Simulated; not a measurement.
# Be2Pt2, PBE: a self-consistent calculation at fixed positions

Program: an electronic-structure code (development build), plane waves with its own PAW datasets. The cell is a known structure type with other elements put in, at an estimated volume. It was generated, and needn't be a real material.

## Input

Lengths are in Å, energies in eV and positions fractional. Keys for the starting density, mixing and convergence are left out.

```yaml
crystal:
  lattice:
    - [3.08457, 0.0, 0.0]
    - [-1.542285, 2.67132, 0.0]
    - [0.0, 0.0, 5.007567]
  atoms:
    - { symbol: Be, position: [0.66667, 0.33333, 0.0] }
    - { symbol: Be, position: [0.33334, 0.66667, 0.5] }
    - { symbol: Pt, position: [0.66667, 0.33333, 0.378] }
    - { symbol: Pt, position: [0.33334, 0.66667, 0.878] }
kpoints:
  mp_grid: { grid: [7, 7, 4], shift: [0.0, 0.0, 0.0] }
magnetization:
  spin_polarized: false
scf:
  occupations: { method: fermi_dirac, width: 0.0121 }
  lower_state_search: "off"
hamiltonian:
  pseudopotentials: { kind: paw }
  xc: pbe
basis:
  ecutwfc: 420
```

## Result

- Free energy: -25225.9614 eV per cell, -6306.4903 eV per atom (its zero depends on the PAW datasets)
- Energy extrapolated to zero smearing: -25225.9614 eV per cell
- Valence electrons: 40
- k-points at the start of the run: 24
- Spin: not polarised

Electrons near each atom are the smooth valence density's integral over a sphere (radii in Å: Be 1.31, Pt 1.40). The spheres may overlap, only waves up to 11 Å⁻¹ are summed, and the values aren't ionic charges.

| Atom | Electrons |
|---|---|
| Be 1 | 5.80 |
| Be 2 | 5.80 |
| Pt 3 | 17.79 |
| Pt 4 | 17.79 |

Long-wave Fourier components of the smooth valence density, as its integral over the cell times exp(-iG·r), in electrons:

| h k l | d, Å | Re | Im |
|---|---|---|---|
| 0 1 0 | 2.671 | -10.2 | 0.00 |
| 1 0 0 | 2.671 | -10.2 | 0.00 |
| 1 -1 0 | 2.671 | -10.2 | 0.00 |
| 0 0 2 | 2.504 | 1.61 | 17.9 |
| 0 1 1 | 2.357 | -9.97 | 9.70 |
| 0 1 -1 | 2.357 | 9.97 | 9.70 |
| 1 0 1 | 2.357 | 9.97 | -9.70 |
| 1 0 -1 | 2.357 | -9.97 | -9.70 |
| 1 -1 1 | 2.357 | -9.97 | 9.70 |
| 1 -1 -1 | 2.357 | 9.97 | 9.70 |
| 1 0 2 | 1.827 | -0.23 | -5.43 |
| 1 0 -2 | 1.827 | -0.23 | 5.43 |
| 1 -1 2 | 1.827 | -0.23 | -5.43 |
| 1 -1 -2 | 1.827 | -0.23 | 5.43 |

This state isn't known to be the ground state.
